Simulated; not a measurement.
# HgS2F4, a composed functional: a self-consistent calculation at fixed positions

Program: an electronic-structure code (development build), plane waves with its own PAW datasets. The system is an isolated atom, molecule or cluster in a periodic box.

## Input

Lengths are in Å, energies in eV and positions fractional. Keys for the starting density, mixing and convergence are left out.

```yaml
crystal:
  lattice:
    - [11.688057, 0.0, 0.0]
    - [0.0, 11.701405, 0.0]
    - [0.0, 0.0, 10.901062]
  atoms:
    - { symbol: Hg, position: [0.51023152, 0.489657451, 0.498612768], spin: 0.1429 }
    - { symbol: S, position: [0.35163621, 0.485917147, 0.567184016], spin: 0.1429 }
    - { symbol: S, position: [0.5138292, 0.652872013, 0.538722145], spin: 0.1429 }
    - { symbol: F, position: [0.64836379, 0.494176635, 0.440347292], spin: 0.1429 }
    - { symbol: F, position: [0.501992064, 0.347127987, 0.461504478], spin: 0.1429 }
    - { symbol: F, position: [0.450200118, 0.521425489, 0.357082537], spin: 0.1429 }
    - { symbol: F, position: [0.569585499, 0.454984446, 0.642917463], spin: 0.1429 }
kpoints:
  mp_grid: { grid: [1, 1, 1], shift: [0.0, 0.0, 0.0] }
magnetization:
  spin_polarized: true
scf:
  occupations: { method: fermi_dirac, width: 0.0599 }
hamiltonian:
  pseudopotentials: { kind: paw }
  xc:
    exchange: { pbe: { weight: 1.0, kappa: 0.72, mu: 0.2742 } }
    correlation: pbesol
basis:
  ecutwfc: 420
total_charge: 1
```

## Result

- Free energy: -18969.1917 eV per cell, -2709.8845 eV per atom (its zero depends on the PAW datasets)
- Energy extrapolated to zero smearing: -18969.1831 eV per cell
- Valence electrons: 59
- k-points at the start of the run: 1
- Spin: collinear
- Total spin moment of the cell: about 2.9 μB

Electrons near each atom are the smooth valence density's integral over a sphere (radii in Å: Hg 1.40, S 1.32, F 0.96). The spheres may overlap, only waves up to 11 Å⁻¹ are summed, and the values aren't ionic charges. The spin moments are the program's own, from other spheres that don't overlap.

| Atom | Electrons | Spin moment, μB |
|---|---|---|
| Hg 1 | 21.86 | 0.04 |
| S 2 | 5.36 | 0.65 |
| S 3 | 5.49 | 0.63 |
| F 4 | 6.82 | 0.06 |
| F 5 | 6.85 | 0.07 |
| F 6 | 6.80 | 0.03 |
| F 7 | 6.76 | 0.02 |

Long-wave Fourier components of the smooth valence density, as its integral over the cell times exp(-iG·r), in electrons:

| h k l | d, Å | Re | Im |
|---|---|---|---|
| 0 1 0 | 11.701 | -51.6 | -4.27 |
| 1 0 0 | 11.688 | -51.2 | 3.86 |
| 0 0 1 | 10.901 | -50.4 | -0.93 |
| 1 1 0 | 8.269 | 45.1 | 0.31 |
| 1 -1 0 | 8.269 | 43.5 | -7.54 |
| 0 1 1 | 7.976 | 43.7 | 4.84 |
| 0 1 -1 | 7.976 | 43.8 | 2.84 |
| 1 0 1 | 7.972 | 43.5 | -2.49 |
| 1 0 -1 | 7.972 | 44.1 | -4.62 |
| 1 1 1 | 6.588 | -37.5 | -1.16 |
| 1 1 -1 | 6.588 | -38.4 | 0.70 |
| 1 -1 1 | 6.588 | -37.2 | 5.73 |
| 1 -1 -1 | 6.588 | -37.2 | 8.11 |
| 0 2 0 | 5.851 | 35.9 | 7.00 |

This state isn't known to be the ground state.
